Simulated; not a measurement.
# NaOCN, PBE: a self-consistent calculation at fixed positions

Program: an electronic-structure code (development build), plane waves with its own PAW datasets. The cell is strained, with displaced atoms. It was generated, and needn't be a real material.

## Input

Lengths are in Å, energies in eV and positions fractional. Keys for the starting density, mixing and convergence are left out.

```yaml
crystal:
  lattice:
    - [1.141867, -3.323402, -0.009564]
    - [0.007968, 1.857054, -2.980649]
    - [4.187062, 3.338036, 0.004406]
  atoms:
    - { symbol: Na, position: [0.492602, 0.49602, 0.482277] }
    - { symbol: O, position: [0.919222, 0.085724, 0.748781] }
    - { symbol: C, position: [0.976298, 0.015891, 0.96705] }
    - { symbol: "N", position: [0.116955, 0.919997, 0.24173] }
kpoints:
  mp_grid: { grid: [6, 6, 4], shift: [0.5, 0.0, 0.5] }
magnetization:
  spin_polarized: false
scf:
  occupations: { method: gaussian, width: 0.0131 }
  lower_state_search: "off"
hamiltonian:
  pseudopotentials: { kind: paw }
  xc: pbe
basis:
  ecutwfc: 420
```

## Result

- Free energy: -2688.0532 eV per cell, -672.0133 eV per atom (its zero depends on the PAW datasets)
- Energy extrapolated to zero smearing: -2688.0532 eV per cell
- Valence electrons: 24
- k-points at the start of the run: 72
- Spin: not polarised

Electrons near each atom are the smooth valence density's integral over a sphere (radii in Å: Na 1.40, O 0.95, C 1.06, N 1.02). The spheres may overlap, only waves up to 11 Å⁻¹ are summed, and the values aren't ionic charges.

| Atom | Electrons |
|---|---|
| Na 1 | 8.44 |
| O 2 | 6.25 |
| C 3 | 5.70 |
| N 4 | 4.99 |

Long-wave Fourier components of the smooth valence density, as its integral over the cell times exp(-iG·r), in electrons:

| h k l | d, Å | Re | Im |
|---|---|---|---|
| 0 0 1 | 4.942 | -4.58 | 0.48 |
| 0 1 0 | 2.985 | 2.25 | -1.01 |
| 1 0 0 | 2.982 | 1.85 | -0.14 |
| 1 -1 -1 | 2.982 | 2.57 | -0.62 |
| 1 0 -1 | 2.828 | 12.8 | -2.01 |
| 0 1 1 | 2.818 | 12.2 | 2.03 |
| 1 -1 0 | 2.805 | 11.6 | 1.24 |
| 0 0 2 | 2.471 | 0.78 | 1.53 |
| 1 -1 -2 | 2.358 | 4.84 | -2.08 |
| 0 1 -1 | 2.355 | 4.32 | -1.76 |
| 1 0 1 | 2.346 | 3.81 | 2.61 |
| 1 0 -2 | 2.134 | -8.71 | 0.71 |
| 0 1 2 | 2.124 | -8.91 | -0.57 |
| 1 -1 1 | 2.115 | -9.31 | 0.62 |

This state isn't known to be the ground state.
